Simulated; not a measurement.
# Cd4As6I2, PBE: a self-consistent calculation at fixed positions

Program: an electronic-structure code (development build), plane waves with its own PAW datasets. The cell matches entry 9011252 of the Crystallography Open Database, at 1.009 times its volume per atom.

## Input

Lengths are in Å, energies in eV and positions fractional. Keys for the starting density, mixing and convergence are left out.

```yaml
crystal:
  lattice:
    - [4.230313, 4.811003, 0.0]
    - [4.230313, -4.811003, 0.0]
    - [1.47389, 0.0, -7.837833]
  atoms:
    - { symbol: Cd, position: [0.3895, 0.1007, 0.71] }
    - { symbol: Cd, position: [0.8993, 0.6105, 0.79] }
    - { symbol: Cd, position: [0.6105, 0.8993, 0.29] }
    - { symbol: Cd, position: [0.1007, 0.3895, 0.21] }
    - { symbol: As, position: [0.1715, 0.0771, 0.0307] }
    - { symbol: As, position: [0.9229, 0.8285, 0.4693] }
    - { symbol: As, position: [0.8285, 0.9229, 0.9693] }
    - { symbol: As, position: [0.0771, 0.1715, 0.5307] }
    - { symbol: As, position: [0.7905, 0.2095, 0.75] }
    - { symbol: As, position: [0.2095, 0.7905, 0.25] }
    - { symbol: I, position: [0.3736, 0.6264, 0.75] }
    - { symbol: I, position: [0.6264, 0.3736, 0.25] }
kpoints:
  mp_grid: { grid: [3, 3, 3], shift: [0.0, 0.0, 0.5] }
magnetization:
  spin_polarized: false
scf:
  occupations: { method: fermi_dirac }
  lower_state_search: "off"
hamiltonian:
  pseudopotentials: { kind: paw }
  xc: pbe
basis:
  ecutwfc: 420
```

## Result

- Free energy: -77182.9413 eV per cell, -6431.9118 eV per atom (its zero depends on the PAW datasets)
- Energy extrapolated to zero smearing: -77182.9405 eV per cell
- Valence electrons: 204
- k-points at the start of the run: 10
- Spin: not polarised

Electrons near each atom are the smooth valence density's integral over a sphere (radii in Å: Cd 1.40, As 1.40, I 1.40). The spheres may overlap, only waves up to 11 Å⁻¹ are summed, and the values aren't ionic charges.

| Atom | Electrons |
|---|---|
| Cd 1 | 18.73 |
| Cd 2 | 18.73 |
| Cd 3 | 18.73 |
| Cd 4 | 18.73 |
| As 5 | 14.12 |
| As 6 | 14.12 |
| As 7 | 14.12 |
| As 8 | 14.12 |
| As 9 | 14.13 |
| As 10 | 14.13 |
| I 11 | 15.09 |
| I 12 | 15.09 |

Long-wave Fourier components of the smooth valence density, as its integral over the cell times exp(-iG·r), in electrons:

| h k l | d, Å | Re | Im |
|---|---|---|---|
| 0 1 0 | 6.291 | 23.9 | 0.00 |
| 1 0 0 | 6.291 | 23.9 | 0.00 |
| 0 1 1 | 5.280 | 2.24 | 0.00 |
| 1 0 1 | 5.280 | -2.24 | 0.00 |
| 1 -1 0 | 4.811 | 3.07 | 0.00 |
| 0 1 -1 | 4.602 | -8.24 | 0.00 |
| 1 0 -1 | 4.602 | 8.24 | 0.00 |
| 1 1 0 | 4.157 | -14.0 | 0.00 |
| 1 -1 1 | 4.100 | 17.9 | 0.00 |
| 1 -1 -1 | 4.100 | -17.9 | 0.00 |
| 0 0 2 | 3.919 | -59.2 | 0.00 |
| 0 1 2 | 3.557 | 8.61 | 0.00 |
| 1 0 2 | 3.557 | 8.61 | 0.00 |
| 1 1 2 | 3.158 | -10.1 | 0.00 |

This state isn't known to be the ground state.
